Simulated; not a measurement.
# EuCo2Ge9, PBE: a self-consistent calculation at fixed positions

Program: an electronic-structure code (development build), plane waves with its own PAW datasets. The cell is a crystal's, with a point defect. It was generated, and needn't be a real material.

## Input

Lengths are in Å, energies in eV and positions fractional. Keys for the starting density, mixing and convergence are left out.

```yaml
crystal:
  lattice:
    - [8.573347, -0.069337, -0.039633]
    - [-4.346721, 7.195443, -0.214969]
    - [-0.019643, -0.134364, 4.11056]
  atoms:
    - { symbol: Eu, position: [0.015518, 0.028886, 0.985314] }
    - { symbol: Co, position: [0.325356, 0.646059, 0.018743] }
    - { symbol: Ge, position: [0.674871, 0.333342, 0.001045] }
    - { symbol: Ge, position: [0.503655, 5.5e-05, 0.987947] }
    - { symbol: Ge, position: [0.487812, 0.502194, 0.011326] }
    - { symbol: Ge, position: [0.003674, 0.501121, 0.970965] }
    - { symbol: Ge, position: [0.223883, 0.421926, 0.528371] }
    - { symbol: Ge, position: [0.795829, 0.214068, 0.493179] }
    - { symbol: Ge, position: [0.587735, 0.8057, 0.50037] }
    - { symbol: Co, position: [0.779035, 0.571364, 0.468197] }
    - { symbol: Ge, position: [0.197295, 0.806452, 0.505296] }
    - { symbol: Ge, position: [0.422487, 0.205845, 0.50183] }
kpoints:
  mp_grid: { grid: [3, 3, 5], shift: [0.0, 0.5, 0.5] }
magnetization:
  spin_polarized: false
scf:
  occupations: { method: gaussian, width: 0.06 }
  lower_state_search: "off"
hamiltonian:
  pseudopotentials: { kind: paw }
  xc: pbe
basis:
  ecutwfc: 420
```

## Result

- Free energy: -57662.8177 eV per cell, -4805.2348 eV per atom (its zero depends on the PAW datasets)
- Energy extrapolated to zero smearing: -57662.7889 eV per cell
- Valence electrons: 177
- k-points at the start of the run: 23
- Spin: not polarised

Electrons near each atom are the smooth valence density's integral over a sphere (radii in Å: Eu 1.40, Co 1.39, Ge 1.40). The spheres may overlap, only waves up to 11 Å⁻¹ are summed, and the values aren't ionic charges.

| Atom | Electrons |
|---|---|
| Eu 1 | 14.63 |
| Co 2 | 16.80 |
| Ge 3 | 13.21 |
| Ge 4 | 12.88 |
| Ge 5 | 12.91 |
| Ge 6 | 12.90 |
| Ge 7 | 12.76 |
| Ge 8 | 12.78 |
| Ge 9 | 12.64 |
| Co 10 | 16.20 |
| Ge 11 | 12.59 |
| Ge 12 | 12.73 |

Long-wave Fourier components of the smooth valence density, as its integral over the cell times exp(-iG·r), in electrons:

| h k l | d, Å | Re | Im |
|---|---|---|---|
| 1 -1 0 | 7.407 | -19.7 | 1.52 |
| 1 0 0 | 7.298 | -20.8 | -1.31 |
| 0 1 0 | 7.149 | -25.0 | -0.76 |
| 2 -1 0 | 4.286 | 19.8 | -5.86 |
| 1 -2 0 | 4.196 | 13.3 | 0.03 |
| 1 1 0 | 4.136 | 16.2 | -2.56 |
| 0 0 1 | 4.104 | 0.90 | 0.60 |
| 2 -2 0 | 3.704 | -2.48 | 2.66 |
| 0 1 -1 | 3.664 | -7.33 | -2.98 |
| 2 0 0 | 3.649 | -1.05 | 1.07 |
| 1 0 -1 | 3.643 | -7.05 | -11.6 |
| 1 -1 1 | 3.629 | -7.47 | 8.58 |
| 0 2 0 | 3.574 | 12.9 | -6.85 |
| 1 -1 -1 | 3.552 | -2.42 | 11.9 |

This state isn't known to be the ground state.
